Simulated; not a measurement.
# Yb3Au3In3, revPBE: a self-consistent calculation at fixed positions

Program: an electronic-structure code (development build), plane waves with its own PAW datasets. The cell is strained, with displaced atoms. It was generated, and needn't be a real material.

## Input

Lengths are in Å, energies in eV and positions fractional. Keys for the starting density, mixing and convergence are left out.

```yaml
crystal:
  lattice:
    - [3.833825, 6.697929, 0.052607]
    - [-3.947022, 6.763283, 0.06963]
    - [-0.008894, 0.03687, 4.049771]
  atoms:
    - { symbol: Yb, position: [0.380866, 0.579797, 0.529769] }
    - { symbol: Yb, position: [0.498735, 0.035785, 0.496981] }
    - { symbol: Yb, position: [0.96974, 0.413802, 0.491011] }
    - { symbol: Au, position: [0.017656, 0.99282, 0.538528] }
    - { symbol: Au, position: [0.377869, 0.287098, 0.009544] }
    - { symbol: Au, position: [0.628865, 0.650984, 0.118683] }
    - { symbol: In, position: [0.715275, 0.304666, 0.02758] }
    - { symbol: In, position: [0.242081, 0.968586, 0.935126] }
    - { symbol: In, position: [0.02041, 0.707141, 0.981111] }
kpoints:
  mp_grid: { grid: [3, 3, 5], shift: [0.5, 0.5, 0.5] }
magnetization:
  spin_polarized: false
scf:
  occupations: { method: fermi_dirac }
  lower_state_search: "off"
hamiltonian:
  pseudopotentials: { kind: paw }
  xc: revpbe
basis:
  ecutwfc: 420
```

## Result

- Free energy: -97703.1276 eV per cell, -10855.9031 eV per atom (its zero depends on the PAW datasets)
- Energy extrapolated to zero smearing: -97702.9400 eV per cell
- Valence electrons: 168
- k-points at the start of the run: 23
- Spin: not polarised

Electrons near each atom are the smooth valence density's integral over a sphere (radii in Å: Yb 1.40, Au 1.40, In 1.40). The spheres may overlap, only waves up to 11 Å⁻¹ are summed, and the values aren't ionic charges.

| Atom | Electrons |
|---|---|
| Yb 1 | 22.13 |
| Yb 2 | 22.18 |
| Yb 3 | 22.04 |
| Au 4 | 18.04 |
| Au 5 | 18.05 |
| Au 6 | 18.03 |
| In 7 | 11.66 |
| In 8 | 11.81 |
| In 9 | 11.47 |

Long-wave Fourier components of the smooth valence density, as its integral over the cell times exp(-iG·r), in electrons:

| h k l | d, Å | Re | Im |
|---|---|---|---|
| 0 1 0 | 6.785 | -9.10 | -5.10 |
| 1 1 0 | 6.729 | 1.31 | -8.97 |
| 1 0 0 | 6.687 | -14.1 | -14.0 |
| 0 0 1 | 4.049 | -18.5 | -1.91 |
| 1 2 0 | 3.915 | 2.27 | 20.3 |
| 1 -1 0 | 3.890 | -2.72 | -10.5 |
| 2 1 0 | 3.858 | 26.4 | -17.4 |
| 1 1 1 | 3.498 | -5.91 | 15.0 |
| 0 1 1 | 3.497 | -4.47 | 10.8 |
| 1 0 1 | 3.472 | 4.94 | 15.6 |
| 0 1 -1 | 3.458 | -6.76 | -8.77 |
| 1 0 -1 | 3.455 | -22.4 | -1.00 |
| 1 1 -1 | 3.442 | 8.56 | -2.55 |
| 0 2 0 | 3.393 | 24.7 | -8.09 |

This state isn't known to be the ground state.
